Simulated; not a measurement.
# La2C2N4Cd2, a composed functional: a self-consistent calculation at fixed positions

Program: an electronic-structure code (development build), plane waves with its own PAW datasets. The cell is a known structure type with other elements put in, at an estimated volume. It was generated, and needn't be a real material.

## Input

Lengths are in Å, energies in eV and positions fractional. Keys for the starting density, mixing and convergence are left out.

```yaml
crystal:
  lattice:
    - [5.315399, 0.0, 0.0]
    - [0.0, 4.019157, 0.0]
    - [-1.40327, 0.0, 7.391241]
  atoms:
    - { symbol: La, position: [0.82426, 0.25, 0.26333] }
    - { symbol: La, position: [0.17574, 0.75, 0.73667] }
    - { symbol: C, position: [0.6521, 0.25, 0.6412] }
    - { symbol: C, position: [0.3479, 0.75, 0.3588] }
    - { symbol: "N", position: [0.5671, 0.75, 0.3405] }
    - { symbol: "N", position: [0.4329, 0.25, 0.6595] }
    - { symbol: Cd, position: [0.74424, 0.75, 0.95653] }
    - { symbol: Cd, position: [0.25576, 0.25, 0.04347] }
    - { symbol: "N", position: [0.1213, 0.75, 0.3814] }
    - { symbol: "N", position: [0.8787, 0.25, 0.6186] }
kpoints:
  mp_grid: { grid: [4, 5, 3], shift: [0.0, 0.0, 0.0] }
magnetization:
  spin_polarized: false
scf:
  occupations: { method: fermi_dirac, width: 0.0115 }
  lower_state_search: "off"
hamiltonian:
  pseudopotentials: { kind: paw }
  xc: { exchange: slater, correlation: lda }
basis:
  ecutwfc: 420
```

## Result

- Free energy: -30373.5110 eV per cell, -3037.3511 eV per atom (its zero depends on the PAW datasets)
- Energy extrapolated to zero smearing: -30373.5105 eV per cell
- Valence electrons: 90
- k-points at the start of the run: 21
- Spin: not polarised

Electrons near each atom are the smooth valence density's integral over a sphere (radii in Å: La 1.40, C 1.06, N 1.02, Cd 1.40). The spheres may overlap, only waves up to 11 Å⁻¹ are summed, and the values aren't ionic charges.

| Atom | Electrons |
|---|---|
| La 1 | 8.26 |
| La 2 | 8.26 |
| C 3 | 5.29 |
| C 4 | 5.29 |
| N 5 | 5.36 |
| N 6 | 5.36 |
| Cd 7 | 18.86 |
| Cd 8 | 18.86 |
| N 9 | 5.29 |
| N 10 | 5.29 |

Long-wave Fourier components of the smooth valence density, as its integral over the cell times exp(-iG·r), in electrons:

| h k l | d, Å | Re | Im |
|---|---|---|---|
| 0 0 1 | 7.391 | 17.7 | 0.00 |
| 1 0 0 | 5.222 | 0.20 | 0.00 |
| 1 0 -1 | 4.698 | 1.65 | 0.00 |
| 1 0 1 | 3.933 | -2.30 | 0.00 |
| 0 0 2 | 3.696 | 11.8 | 0.00 |
| 0 1 1 | 3.531 | -2.52 | 0.00 |
| 0 1 -1 | 3.531 | 2.52 | 0.00 |
| 1 0 -2 | 3.323 | 8.95 | 0.00 |
| 1 1 0 | 3.185 | -14.2 | 0.00 |
| 1 -1 0 | 3.185 | 14.2 | 0.00 |
| 1 1 -1 | 3.054 | -23.6 | 0.00 |
| 1 -1 -1 | 3.054 | 23.6 | 0.00 |
| 1 1 1 | 2.811 | -35.7 | 0.00 |
| 1 -1 1 | 2.811 | 35.7 | 0.00 |

This state isn't known to be the ground state.
